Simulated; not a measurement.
# O6H2In2, a composed functional: a self-consistent calculation at fixed positions

Program: an electronic-structure code (development build), plane waves with its own PAW datasets. The cell is a known structure type with other elements put in, at an estimated volume. It was generated, and needn't be a real material.

## Input

Lengths are in Å, energies in eV and positions fractional. Keys for the starting density, mixing and convergence are left out.

```yaml
crystal:
  lattice:
    - [1.536389, 2.6611, 0.0]
    - [-1.536389, 2.6611, 0.0]
    - [0.0, 0.0, 11.176187]
  atoms:
    - { symbol: O, position: [0.3333, 0.3334, 0.0861] }
    - { symbol: O, position: [0.6666, 0.6667, 0.5861] }
    - { symbol: O, position: [0.3333, 0.3334, 0.4139] }
    - { symbol: O, position: [0.6667, 0.6667, 0.9139] }
    - { symbol: O, position: [0.0, 0.0, 0.25] }
    - { symbol: O, position: [0.0, 0.0, 0.75] }
    - { symbol: H, position: [0.3333, 0.3334, 0.25] }
    - { symbol: H, position: [0.6666, 0.6667, 0.75] }
    - { symbol: In, position: [0.0, 0.0, 0.0] }
    - { symbol: In, position: [0.0, 0.0, 0.5] }
kpoints:
  mp_grid: { grid: [4, 4, 1], shift: [0, 0, 0] }
magnetization:
  spin_polarized: false
scf:
  occupations: { method: methfessel_paxton, width: 0.0228 }
hamiltonian:
  pseudopotentials: { kind: paw }
  xc:
    exchange: pbe
    correlation: pbe
    exx: { coeff: 0.241, omega: 0.262 }
basis:
  ecutwfc: 420
```

## Result

The hybrid ran on the mesh above. Its free energy and density were then corrected to a 7×7×2 mesh, by adding the change that a PBE run showed between the two meshes.

- Free energy: -14617.4792 eV per cell, -1461.7479 eV per atom (its zero depends on the PAW datasets)
- Valence electrons: 64
- k-points at the start of the run: 10
- Spin: not polarised

Electrons near each atom are the smooth valence density's integral over a sphere (radii in Å: O 0.95, H 0.66, In 1.40). The spheres may overlap, only waves up to 11 Å⁻¹ are summed, and the values aren't ionic charges.

| Atom | Electrons |
|---|---|
| O 1 | 5.76 |
| O 2 | 5.76 |
| O 3 | 5.76 |
| O 4 | 5.76 |
| O 5 | 5.26 |
| O 6 | 5.26 |
| H 7 | 0.32 |
| H 8 | 0.32 |
| In 9 | 12.44 |
| In 10 | 12.44 |

Long-wave Fourier components of the smooth valence density, as its integral over the cell times exp(-iG·r), in electrons:

| h k l | d, Å | Re | Im |
|---|---|---|---|
| 0 0 2 | 5.588 | 19.2 | 0.00 |
| 0 0 4 | 2.794 | 14.0 | 0.00 |
| 0 1 0 | 2.661 | 12.7 | 0.00 |
| 1 0 0 | 2.661 | 12.7 | 0.00 |
| 1 1 0 | 2.661 | 12.7 | 0.00 |
| 0 1 1 | 2.589 | -7.74 | 0.00 |
| 0 1 -1 | 2.589 | 7.74 | 0.00 |
| 1 0 1 | 2.589 | -7.74 | 0.00 |
| 1 0 -1 | 2.589 | 7.73 | 0.00 |
| 1 1 1 | 2.589 | 7.74 | 0.00 |
| 1 1 -1 | 2.589 | -7.73 | 0.00 |
| 0 1 2 | 2.403 | 1.92 | 0.00 |
| 0 1 -2 | 2.403 | 1.92 | 0.00 |
| 1 0 2 | 2.403 | 1.91 | 0.00 |

This state isn't known to be the ground state.
